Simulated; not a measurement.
# YO6Ba2Nb, PBEsol +U: a self-consistent calculation at fixed positions

Program: an electronic-structure code (development build), plane waves with its own PAW datasets. The cell is a slab in vacuum. It was generated, and needn't be a real material.

## Input

Lengths are in Å, energies in eV and positions fractional. Keys for the starting density, mixing and convergence are left out.

```yaml
crystal:
  lattice:
    - [5.986505, 0.0, 0.0]
    - [2.959358, 5.243257, 0.0]
    - [0.0, 0.0, 20.66478046]
  atoms:
    - { symbol: "Y", position: [0.031647, 0.052722, 0.41132786] }
    - { symbol: O, position: [0.544802, 0.558372, 0.58574346] }
    - { symbol: O, position: [0.864474, 0.392584, 0.47702005] }
    - { symbol: O, position: [0.865739, 0.86406, 0.4764547] }
    - { symbol: O, position: [0.544513, 0.024703, 0.587138] }
    - { symbol: O, position: [0.401676, 0.866942, 0.47701866] }
    - { symbol: O, position: [0.012901, 0.556663, 0.58585094] }
    - { symbol: Ba, position: [0.374591, 0.376739, 0.47232551] }
    - { symbol: Ba, position: [0.034984, 0.050921, 0.58867214] }
    - { symbol: Nb, position: [0.701026, 0.711252, 0.5310059] }
kpoints:
  mp_grid: { grid: [4, 4, 1], shift: [0.5, 0.0, 0.0] }
magnetization:
  spin_polarized: false
scf:
  occupations: { method: cold, width: 0.0313 }
  lower_state_search: "off"
hamiltonian:
  pseudopotentials: { kind: paw }
  xc: pbesol
  hubbard:
    projectors: all-electron-ortho-atomic
    sites: [{ species: Nb, l: d, u_eff: 2.97 }]
efield:
  axis: 3
  dipole_correction: true
basis:
  ecutwfc: 420
```

## Result

- Free energy: -23384.4426 eV per cell, -2338.4443 eV per atom (its zero depends on the PAW datasets)
- Energy extrapolated to zero smearing: -23384.4435 eV per cell
- Valence electrons: 80
- k-points at the start of the run: 8
- Spin: not polarised

Electrons near each atom are the smooth valence density's integral over a sphere (radii in Å: Y 1.40, O 0.95, Ba 1.40, Nb 1.40). The spheres may overlap, only waves up to 11 Å⁻¹ are summed, and the values aren't ionic charges.

| Atom | Electrons |
|---|---|
| Y 1 | 8.88 |
| O 2 | 5.55 |
| O 3 | 5.65 |
| O 4 | 5.64 |
| O 5 | 5.53 |
| O 6 | 5.67 |
| O 7 | 5.54 |
| Ba 8 | 7.32 |
| Ba 9 | 7.30 |
| Nb 10 | 12.15 |

Eigenvalues of the Hubbard occupation matrices (for one spin):

- Nb 10 4d: 0.28 0.30 0.31 0.35 0.36

Long-wave Fourier components of the smooth valence density, as the integral over the cell of the density times exp(-iG·r), in electrons:

| h k l | d, Å | Re | Im |
|---|---|---|---|
| 0 0 1 | 20.665 | -72.6 | 7.04 |
| 0 0 2 | 10.332 | 53.4 | -11.4 |
| 0 0 3 | 6.888 | -29.3 | 11.1 |
| 0 1 0 | 5.243 | 4.69 | 8.37 |
| 1 0 0 | 5.213 | 4.11 | 9.61 |
| 1 1 0 | 5.184 | -3.31 | -10.2 |
| 0 0 4 | 5.166 | 7.81 | -6.10 |
| 0 1 1 | 5.082 | -7.12 | -11.8 |
| 0 1 -1 | 5.082 | 0.32 | -5.01 |
| 1 0 1 | 5.055 | -6.07 | -13.2 |
| 1 0 -1 | 5.055 | 0.37 | -5.70 |
| 1 1 1 | 5.029 | 4.26 | 4.14 |
| 1 1 -1 | 5.029 | 3.99 | 14.2 |
| 0 1 2 | 4.676 | 6.75 | 14.3 |

This state isn't known to be the ground state.
